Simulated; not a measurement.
# MnO, PBE +U: a self-consistent calculation at fixed positions

Program: an electronic-structure code (development build), plane waves with its own PAW datasets. The cell is a known structure type with other elements put in, at an estimated volume. It was generated, and needn't be a real material.

## Input

Lengths are in Å, energies in eV and positions fractional. Keys for the starting density, mixing and convergence are left out.

```yaml
crystal:
  lattice:
    - [0.0, 2.23078072, 2.23078072]
    - [2.23078072, 0.0, 2.23078072]
    - [2.23078072, 2.23078072, 0.0]
  atoms:
    - { symbol: Mn, position: [0.0, 0.0, 0.0], spin: 5.0 }
    - { symbol: O, position: [0.5, 0.5, 0.5] }
kpoints:
  mp_grid: { grid: [7, 7, 7], shift: [0.0, 0.0, 0.0] }
magnetization:
  spin_polarized: true
scf:
  occupations: { method: gaussian, width: 0.0926 }
hamiltonian:
  pseudopotentials: { kind: paw }
  xc: pbe
  hubbard:
    projectors: all-electron-ortho-atomic
    sites: [{ species: Mn, l: d, u_eff: 4.49 }]
basis:
  ecutwfc: 420
```

## Result

- Free energy: -4465.4680 eV per cell, -2232.7340 eV per atom (its zero depends on the PAW datasets)
- Energy extrapolated to zero smearing: -4465.4680 eV per cell
- Valence electrons: 21
- k-points at the start of the run: 20
- Spin: collinear
- Total spin moment of the cell: about 5.0 μB

Electrons near each atom are the smooth valence density's integral over a sphere (radii in Å: Mn 1.40, O 0.95). The spheres may overlap, only waves up to 11 Å⁻¹ are summed, and the values aren't ionic charges. The spin moments are the program's own, from other spheres that don't overlap.

| Atom | Electrons | Spin moment, μB |
|---|---|---|
| Mn 1 | 14.13 | 4.30 |
| O 2 | 5.69 | 0.17 |

Eigenvalues of the Hubbard occupation matrices (spin up; spin down):

- Mn 1 3d: 0.99 0.99 1.00 1.00 1.00; 0.03 0.03 0.03 0.09 0.09

Long-wave Fourier components of the smooth valence density, as its integral over the cell times exp(-iG·r), in electrons:

| h k l | d, Å | Re | Im |
|---|---|---|---|
| 0 0 1 | 2.576 | 5.34 | 0.00 |
| 0 1 0 | 2.576 | 5.34 | 0.00 |
| 1 0 0 | 2.576 | 5.34 | 0.00 |
| 1 1 1 | 2.576 | 5.34 | 0.00 |
| 0 1 1 | 2.231 | 11.9 | 0.00 |
| 1 0 1 | 2.231 | 11.9 | 0.00 |
| 1 1 0 | 2.231 | 11.9 | 0.00 |
| 0 1 -1 | 1.577 | 7.70 | 0.00 |
| 1 0 -1 | 1.577 | 7.70 | 0.00 |
| 1 1 2 | 1.577 | 7.70 | 0.00 |
| 1 2 1 | 1.577 | 7.70 | 0.00 |
| 1 -1 0 | 1.577 | 7.70 | 0.00 |
| 2 1 1 | 1.577 | 7.70 | 0.00 |
| 0 1 2 | 1.345 | 3.07 | 0.00 |

This state isn't known to be the ground state.
